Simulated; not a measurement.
# Ag2K4F8, a composed functional: a self-consistent calculation at fixed positions

Program: an electronic-structure code (development build), plane waves with its own PAW datasets. The cell matches entry 7200988 of the Crystallography Open Database, at 1.041 times its volume per atom.

## Input

Lengths are in Å, energies in eV and positions fractional. Keys for the starting density, mixing and convergence are left out.

```yaml
crystal:
  lattice:
    - [3.13224474, 6.40027752, 0.0]
    - [3.13224474, -6.40027752, 0.0]
    - [0.0, 0.0, -6.52187874]
  atoms:
    - { symbol: Ag, position: [0.5, 0.5, 0.5] }
    - { symbol: Ag, position: [0.0, 0.0, 0.0] }
    - { symbol: K, position: [0.14307, 0.85693, 0.481] }
    - { symbol: K, position: [0.35693, 0.64307, 0.981] }
    - { symbol: K, position: [0.85693, 0.14307, 0.519] }
    - { symbol: K, position: [0.64307, 0.35693, 0.019] }
    - { symbol: F, position: [0.6611, 0.3389, 0.4301] }
    - { symbol: F, position: [0.8389, 0.1611, 0.9301] }
    - { symbol: F, position: [0.3389, 0.6611, 0.5699] }
    - { symbol: F, position: [0.1611, 0.8389, 0.0699] }
    - { symbol: F, position: [0.2782, 0.2218, 0.75] }
    - { symbol: F, position: [0.2218, 0.2782, 0.25] }
    - { symbol: F, position: [0.7218, 0.7782, 0.25] }
    - { symbol: F, position: [0.7782, 0.7218, 0.75] }
kpoints:
  mp_grid: { grid: [3, 3, 3], shift: [0.0, 0.0, 0.5] }
magnetization:
  spin_polarized: false
scf:
  occupations: { method: cold, width: 0.0114 }
  lower_state_search: "off"
hamiltonian:
  pseudopotentials: { kind: paw }
  xc: { exchange: r2scan, correlation: pbe }
basis:
  ecutwfc: 500
```

## Result

- Free energy: -27863.6959 eV per cell, -1990.2640 eV per atom (its zero depends on the PAW datasets)
- Energy extrapolated to zero smearing: -27863.6951 eV per cell
- Valence electrons: 130
- k-points at the start of the run: 8
- Spin: not polarised

Electrons near each atom are the smooth valence density's integral over a sphere (radii in Å: Ag 1.40, K 1.40, F 0.96). The spheres may overlap, only waves up to 11 Å⁻¹ are summed, and the values aren't ionic charges.

| Atom | Electrons |
|---|---|
| Ag 1 | 17.89 |
| Ag 2 | 17.89 |
| K 3 | 7.83 |
| K 4 | 7.83 |
| K 5 | 7.83 |
| K 6 | 7.83 |
| F 7 | 6.71 |
| F 8 | 6.71 |
| F 9 | 6.71 |
| F 10 | 6.71 |
| F 11 | 6.70 |
| F 12 | 6.70 |
| F 13 | 6.70 |
| F 14 | 6.70 |

Long-wave Fourier components of the smooth valence density, as its integral over the cell times exp(-iG·r), in electrons:

| h k l | d, Å | Re | Im |
|---|---|---|---|
| 1 -1 0 | 6.400 | 40.8 | 0.00 |
| 1 -1 1 | 4.568 | -4.04 | 0.00 |
| 1 -1 -1 | 4.568 | 4.04 | 0.00 |
| 0 1 1 | 4.260 | 26.5 | 0.00 |
| 0 1 -1 | 4.260 | 26.5 | 0.00 |
| 1 0 1 | 4.260 | 26.5 | 0.00 |
| 1 0 -1 | 4.260 | 26.5 | 0.00 |
| 0 0 2 | 3.261 | 39.2 | 0.00 |
| 2 -2 0 | 3.200 | 10.2 | 0.00 |
| 1 1 0 | 3.132 | 46.9 | 0.00 |
| 1 -2 1 | 3.102 | 24.0 | 0.00 |
| 1 -2 -1 | 3.102 | 24.0 | 0.00 |
| 2 -1 1 | 3.102 | 24.0 | 0.00 |
| 2 -1 -1 | 3.102 | 24.0 | 0.00 |

This state isn't known to be the ground state.
